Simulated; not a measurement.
# Ru2Te4, PBE: a self-consistent calculation at fixed positions

Program: an electronic-structure code (development build), plane waves with its own PAW datasets. The cell is a known structure type with other elements put in, at an estimated volume. It was generated, and needn't be a real material.

## Input

Lengths are in Å, energies in eV and positions fractional. Keys for the starting density, mixing and convergence are left out.

```yaml
crystal:
  lattice:
    - [3.85905227, 0.0, 0.0]
    - [-1.92952613, 3.34203964, 0.0]
    - [0.0, 0.0, 10.57591535]
  atoms:
    - { symbol: Ru, position: [0.0, 0.0, 0.0], spin: 2, spin_axis: [-0.45878, -0.59458, -0.6603] }
    - { symbol: Ru, position: [0.0, 0.0, 0.5], spin: 2, spin_axis: [0.57982, -0.09422, -0.80928] }
    - { symbol: Te, position: [0.33333, 0.66667, 0.125] }
    - { symbol: Te, position: [0.33333, 0.66667, 0.625] }
    - { symbol: Te, position: [0.66667, 0.33333, 0.375] }
    - { symbol: Te, position: [0.66667, 0.33333, 0.875] }
kpoints:
  mp_grid: { grid: [5, 5, 2], shift: [0.0, 0.0, 0.5] }
magnetization:
  noncollinear: true
  spin_orbit: false
scf:
  occupations: { method: fermi_dirac }
hamiltonian:
  pseudopotentials: { kind: paw }
  xc: pbe
basis:
  ecutwfc: 420
```

## Result

- Free energy: -39677.2577 eV per cell, -6612.8763 eV per atom (its zero depends on the PAW datasets)
- Energy extrapolated to zero smearing: -39677.1650 eV per cell
- Valence electrons: 96
- k-points at the start of the run: 7
- Spin: spinor wavefunctions, with every site's spin moment under 0.01 μB

Electrons near each atom are the smooth valence density's integral over a sphere (radii in Å: Ru 1.40, Te 1.40). The spheres may overlap, only waves up to 11 Å⁻¹ are summed, and the values aren't ionic charges.

| Atom | Electrons |
|---|---|
| Ru 1 | 15.50 |
| Ru 2 | 15.50 |
| Te 3 | 14.21 |
| Te 4 | 14.21 |
| Te 5 | 14.21 |
| Te 6 | 14.21 |

Long-wave Fourier components of the smooth valence density, as the integral over the cell of the density times exp(-iG·r), in electrons:

| h k l | d, Å | Re | Im |
|---|---|---|---|
| 0 0 2 | 5.288 | 26.9 | 0.00 |
| 0 1 0 | 3.342 | 0.88 | 0.00 |
| 1 0 0 | 3.342 | 0.88 | 0.00 |
| 1 -1 0 | 3.342 | 0.88 | 0.00 |
| 0 1 2 | 2.825 | 48.9 | 0.00 |
| 0 1 -2 | 2.825 | -12.4 | 0.00 |
| 1 0 2 | 2.825 | -12.4 | 0.00 |
| 1 0 -2 | 2.825 | 48.9 | 0.00 |
| 1 -1 2 | 2.825 | 48.9 | 0.00 |
| 1 -1 -2 | 2.825 | -12.4 | 0.00 |
| 0 0 4 | 2.644 | -16.1 | 0.00 |
| 0 1 4 | 2.074 | 24.7 | 0.00 |
| 0 1 -4 | 2.074 | 24.8 | 0.00 |
| 1 0 4 | 2.074 | 24.8 | 0.00 |

This state isn't known to be the ground state.
